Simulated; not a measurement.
# Zn2Al2, r2SCAN: a self-consistent calculation at fixed positions

Program: an electronic-structure code (development build), plane waves with its own PAW datasets. The cell is a known structure type with other elements put in, at an estimated volume. It was generated, and needn't be a real material.

## Input

Lengths are in Å, energies in eV and positions fractional. Keys for the starting density, mixing and convergence are left out.

```yaml
crystal:
  lattice:
    - [1.798279, 3.114709, 0.0]
    - [-1.798279, 3.114709, 0.0]
    - [0.0, 0.0, 5.744023]
  atoms:
    - { symbol: Zn, position: [0.3333, 0.3334, 0.0] }
    - { symbol: Zn, position: [0.6666, 0.6667, 0.5] }
    - { symbol: Al, position: [0.3333, 0.3334, 0.3813] }
    - { symbol: Al, position: [0.6666, 0.6667, 0.8813] }
kpoints:
  mp_grid: { grid: [6, 6, 3], shift: [0.0, 0.0, 0.0] }
magnetization:
  spin_polarized: false
scf:
  occupations: { method: fermi_dirac }
  lower_state_search: "off"
hamiltonian:
  pseudopotentials: { kind: paw }
  xc: r2scan
basis:
  ecutwfc: 500
```

## Result

- Free energy: -7726.7207 eV per cell, -1931.6802 eV per atom (its zero depends on the PAW datasets)
- Energy extrapolated to zero smearing: -7726.6884 eV per cell
- Valence electrons: 30
- k-points at the start of the run: 26
- Spin: not polarised

Electrons near each atom are the smooth valence density's integral over a sphere (radii in Å: Zn 1.40, Al 1.40). The spheres may overlap, only waves up to 11 Å⁻¹ are summed, and the values aren't ionic charges.

| Atom | Electrons |
|---|---|
| Zn 1 | 11.92 |
| Zn 2 | 11.92 |
| Al 3 | 2.70 |
| Al 4 | 2.70 |

Long-wave Fourier components of the smooth valence density, as its integral over the cell times exp(-iG·r), in electrons:

| h k l | d, Å | Re | Im |
|---|---|---|---|
| 0 1 0 | 3.115 | -9.14 | 0.00 |
| 1 0 0 | 3.115 | -9.14 | 0.00 |
| 1 1 0 | 3.115 | -9.14 | 0.00 |
| 0 0 2 | 2.872 | 16.5 | 0.78 |
| 0 1 1 | 2.738 | -0.35 | -13.4 |
| 0 1 -1 | 2.738 | 0.34 | -13.4 |
| 1 0 1 | 2.738 | -0.34 | -13.4 |
| 1 0 -1 | 2.738 | 0.35 | -13.4 |
| 1 1 1 | 2.738 | 0.35 | 13.4 |
| 1 1 -1 | 2.738 | -0.35 | 13.4 |
| 0 1 2 | 2.111 | -6.58 | 0.07 |
| 0 1 -2 | 2.111 | -6.58 | -0.07 |
| 1 0 2 | 2.111 | -6.58 | 0.07 |
| 1 0 -2 | 2.111 | -6.58 | -0.07 |

This state isn't known to be the ground state.
